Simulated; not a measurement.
# Au6O4Li2, r2SCAN: a self-consistent calculation at fixed positions

Program: an electronic-structure code (development build), plane waves with its own PAW datasets. The cell is a known structure type with other elements put in, then strained and with its atoms displaced. It was generated, and needn't be a real material.

## Input

Lengths are in Å, energies in eV and positions fractional. Keys for the starting density, mixing and convergence are left out.

```yaml
crystal:
  lattice:
    - [0.084317, -0.044886, 5.76876]
    - [5.893592, 0.01784, 0.088463]
    - [2.919487, 4.9758, -2.879347]
  atoms:
    - { symbol: Au, position: [0.510071, 0.977657, 0.515734] }
    - { symbol: Au, position: [0.992356, 0.005407, 0.488293] }
    - { symbol: Au, position: [0.997912, 0.490425, 0.492244] }
    - { symbol: Au, position: [0.52558, 0.490571, 0.49916] }
    - { symbol: O, position: [0.141481, 0.232281, 0.19371] }
    - { symbol: O, position: [0.932179, 0.790859, 0.804664] }
    - { symbol: O, position: [0.442448, 0.40183, 0.813792] }
    - { symbol: O, position: [0.63229, 0.584223, 0.188933] }
    - { symbol: Au, position: [0.017929, 0.963297, 0.021639] }
    - { symbol: Au, position: [0.500865, 0.041639, 0.961513] }
    - { symbol: Li, position: [0.281004, 0.512943, 0.000989] }
    - { symbol: Li, position: [0.764964, 0.450764, 0.024667] }
kpoints:
  mp_grid: { grid: [4, 4, 4], shift: [0.0, 0.0, 0.0] }
magnetization:
  spin_polarized: false
scf:
  occupations: { method: tetrahedron }
  lower_state_search: "off"
hamiltonian:
  pseudopotentials: { kind: paw }
  xc: r2scan
basis:
  ecutwfc: 500
```

## Result

- Free energy: -81659.5683 eV per cell, -6804.9640 eV per atom (its zero depends on the PAW datasets)
- Valence electrons: 144
- k-points at the start of the run: 36
- Spin: not polarised

Electrons near each atom are the smooth valence density's integral over a sphere (radii in Å: Au 1.40, O 0.95, Li 1.40). The spheres may overlap, only waves up to 11 Å⁻¹ are summed, and the values aren't ionic charges.

| Atom | Electrons |
|---|---|
| Au 1 | 17.94 |
| Au 2 | 17.89 |
| Au 3 | 17.96 |
| Au 4 | 17.87 |
| O 5 | 5.61 |
| O 6 | 5.70 |
| O 7 | 5.77 |
| O 8 | 5.67 |
| Au 9 | 17.93 |
| Au 10 | 18.15 |
| Li 11 | 3.32 |
| Li 12 | 3.60 |

Long-wave Fourier components of the smooth valence density, as its integral over the cell times exp(-iG·r), in electrons:

| h k l | d, Å | Re | Im |
|---|---|---|---|
| 0 1 1 | 5.075 | 19.4 | 3.17 |
| 0 1 0 | 5.047 | 18.8 | -1.78 |
| 1 0 -1 | 5.016 | -0.20 | 3.06 |
| 1 0 0 | 4.947 | -0.47 | 2.93 |
| 0 0 1 | 4.944 | -19.3 | 0.72 |
| 1 1 0 | 4.184 | 0.97 | 2.66 |
| 1 -1 -1 | 4.061 | -0.16 | -3.35 |
| 1 1 -1 | 3.205 | 17.0 | 10.1 |
| 1 1 1 | 3.183 | -14.0 | 5.32 |
| 1 -1 -2 | 3.162 | -14.6 | 3.23 |
| 1 -1 0 | 3.115 | 14.2 | -9.12 |
| 0 2 1 | 2.946 | -31.3 | -4.12 |
| 0 1 2 | 2.884 | 20.4 | 0.88 |
| 2 0 -1 | 2.883 | -10.7 | -6.88 |

This state isn't known to be the ground state.
